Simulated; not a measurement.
# Cs4In2Na2F12, a composed functional: a self-consistent calculation at fixed positions

Program: an electronic-structure code (development build), plane waves with its own PAW datasets. The cell is strained, with displaced atoms. It was generated, and needn't be a real material.

## Input

Lengths are in Å, energies in eV and positions fractional. Keys for the starting density, mixing and convergence are left out.

```yaml
crystal:
  lattice:
    - [-4.601984, 9.136389, 4.526833]
    - [4.663054, -0.020375, 4.628653]
    - [4.61374, 4.559603, 0.028939]
  atoms:
    - { symbol: Cs, position: [0.120749, 0.368457, 0.258572] }
    - { symbol: Cs, position: [0.626144, 0.879833, 0.25387] }
    - { symbol: Cs, position: [0.37473, 0.121626, 0.756594] }
    - { symbol: Cs, position: [0.871975, 0.621696, 0.758709] }
    - { symbol: In, position: [0.997421, 0.011164, 0.997255] }
    - { symbol: In, position: [0.497448, 0.494186, 0.008078] }
    - { symbol: Na, position: [0.250903, 0.754631, 0.491543] }
    - { symbol: Na, position: [0.751173, 0.256575, 0.48899] }
    - { symbol: F, position: [0.380741, 0.610548, 0.232592] }
    - { symbol: F, position: [0.88264, 0.111937, 0.231244] }
    - { symbol: F, position: [0.117654, 0.88593, 0.227754] }
    - { symbol: F, position: [0.619027, 0.380163, 0.228648] }
    - { symbol: F, position: [0.114979, 0.882965, 0.758995] }
    - { symbol: F, position: [0.610198, 0.388217, 0.774913] }
    - { symbol: F, position: [0.384298, 0.617745, 0.77823] }
    - { symbol: F, position: [0.888318, 0.114035, 0.775814] }
    - { symbol: F, position: [0.11427, 0.343986, 0.766848] }
    - { symbol: F, position: [0.619276, 0.833125, 0.771965] }
    - { symbol: F, position: [0.387507, 0.146981, 0.242913] }
    - { symbol: F, position: [0.884578, 0.6547, 0.226292] }
kpoints:
  mp_grid: { grid: [2, 3, 4], shift: [0.0, 0.0, 0.0] }
magnetization:
  spin_polarized: false
scf:
  occupations: { method: fermi_dirac }
  lower_state_search: "off"
hamiltonian:
  pseudopotentials: { kind: paw }
  xc:
    exchange: { pbe: { weight: 1.0, kappa: 0.63, mu: 0.1355 } }
    correlation: { pbe: { weight: 1.0, beta: 0.0832 } }
basis:
  ecutwfc: 420
```

## Result

- Free energy: -45908.0399 eV per cell, -2295.4020 eV per atom (its zero depends on the PAW datasets)
- Energy extrapolated to zero smearing: -45908.0399 eV per cell
- Valence electrons: 164
- k-points at the start of the run: 14
- Spin: not polarised

Electrons near each atom are the smooth valence density's integral over a sphere (radii in Å: Cs 1.40, In 1.40, Na 1.40, F 0.96). The spheres may overlap, only waves up to 11 Å⁻¹ are summed, and the values aren't ionic charges.

| Atom | Electrons |
|---|---|
| Cs 1 | 6.69 |
| Cs 2 | 6.69 |
| Cs 3 | 6.69 |
| Cs 4 | 6.69 |
| In 5 | 11.64 |
| In 6 | 11.65 |
| Na 7 | 8.21 |
| Na 8 | 8.20 |
| F 9 | 6.68 |
| F 10 | 6.69 |
| F 11 | 6.67 |
| F 12 | 6.68 |
| F 13 | 6.66 |
| F 14 | 6.68 |
| F 15 | 6.68 |
| F 16 | 6.70 |
| F 17 | 6.68 |
| F 18 | 6.67 |
| F 19 | 6.68 |
| F 20 | 6.67 |

Long-wave Fourier components of the smooth valence density, as its integral over the cell times exp(-iG·r), in electrons:

| h k l | d, Å | Re | Im |
|---|---|---|---|
| 1 0 0 | 10.544 | 0.24 | 0.22 |
| 0 1 1 | 5.583 | -1.75 | -0.88 |
| 0 1 0 | 5.571 | 0.16 | -0.88 |
| 1 0 1 | 5.511 | 0.21 | 1.90 |
| 1 -1 0 | 5.350 | 14.9 | -0.02 |
| 1 1 1 | 5.319 | 16.4 | -0.64 |
| 0 0 1 | 5.275 | 14.9 | -1.39 |
| 2 0 0 | 5.272 | 14.3 | 0.80 |
| 1 -1 -1 | 4.623 | 39.4 | -1.32 |
| 1 1 0 | 4.588 | 39.6 | -1.33 |
| 2 0 1 | 4.569 | 39.6 | 2.92 |
| 2 -1 0 | 4.240 | 0.25 | 2.55 |
| 2 1 1 | 4.203 | -1.05 | 0.02 |
| 1 0 -1 | 4.191 | -0.57 | 0.40 |

This state isn't known to be the ground state.
